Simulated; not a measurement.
# SO2, PBE: a self-consistent calculation at fixed positions

Program: an electronic-structure code (development build), plane waves with its own PAW datasets. The system is an isolated atom, molecule or cluster in a periodic box.

## Input

Lengths are in Å, energies in eV and positions fractional. Keys for the starting density, mixing and convergence are left out.

```yaml
crystal:
  lattice:
    - [14.055479, 0.0, 0.0]
    - [0.0, 14.055479, 0.0]
    - [0.0, 0.0, 14.055479]
  atoms:
    - { symbol: S, position: [0.5, 0.5, 0.5] }
    - { symbol: O, position: [0.5, 0.5, 0.597444767] }
    - { symbol: O, position: [0.5, 0.5, 0.402555233] }
kpoints:
  mp_grid: { grid: [1, 1, 1], shift: [0.0, 0.0, 0.0] }
magnetization:
  spin_polarized: false
scf:
  occupations: { method: fermi_dirac }
  lower_state_search: "off"
hamiltonian:
  pseudopotentials: { kind: paw }
  xc: pbe
basis:
  ecutwfc: 420
```

## Result

- Free energy: -2031.9420 eV per cell, -677.3140 eV per atom (its zero depends on the PAW datasets)
- Energy extrapolated to zero smearing: -2031.9420 eV per cell
- Valence electrons: 18
- k-points at the start of the run: 1
- Spin: not polarised

Electrons near each atom are the smooth valence density's integral over a sphere (radii in Å: S 1.32, O 0.95). The spheres may overlap, only waves up to 11 Å⁻¹ are summed, and the values aren't ionic charges.

| Atom | Electrons |
|---|---|
| S 1 | 8.70 |
| O 2 | 5.91 |
| O 3 | 5.91 |

Long-wave Fourier components of the smooth valence density, as its integral over the cell times exp(-iG·r), in electrons:

| h k l | d, Å | Re | Im |
|---|---|---|---|
| 0 0 1 | 14.056 | -15.3 | 0.00 |
| 0 1 0 | 14.056 | -17.6 | 0.00 |
| 1 0 0 | 14.056 | -17.6 | 0.00 |
| 0 1 1 | 9.939 | 15.0 | 0.00 |
| 0 1 -1 | 9.939 | 15.0 | 0.00 |
| 1 0 1 | 9.939 | 15.0 | 0.00 |
| 1 0 -1 | 9.939 | 15.0 | 0.00 |
| 1 1 0 | 9.939 | 17.2 | 0.00 |
| 1 -1 0 | 9.939 | 17.2 | 0.00 |
| 1 1 1 | 8.115 | -14.6 | 0.00 |
| 1 1 -1 | 8.115 | -14.6 | 0.00 |
| 1 -1 1 | 8.115 | -14.6 | 0.00 |
| 1 -1 -1 | 8.115 | -14.6 | 0.00 |
| 0 0 2 | 7.028 | 8.68 | 0.00 |

This state isn't known to be the ground state.
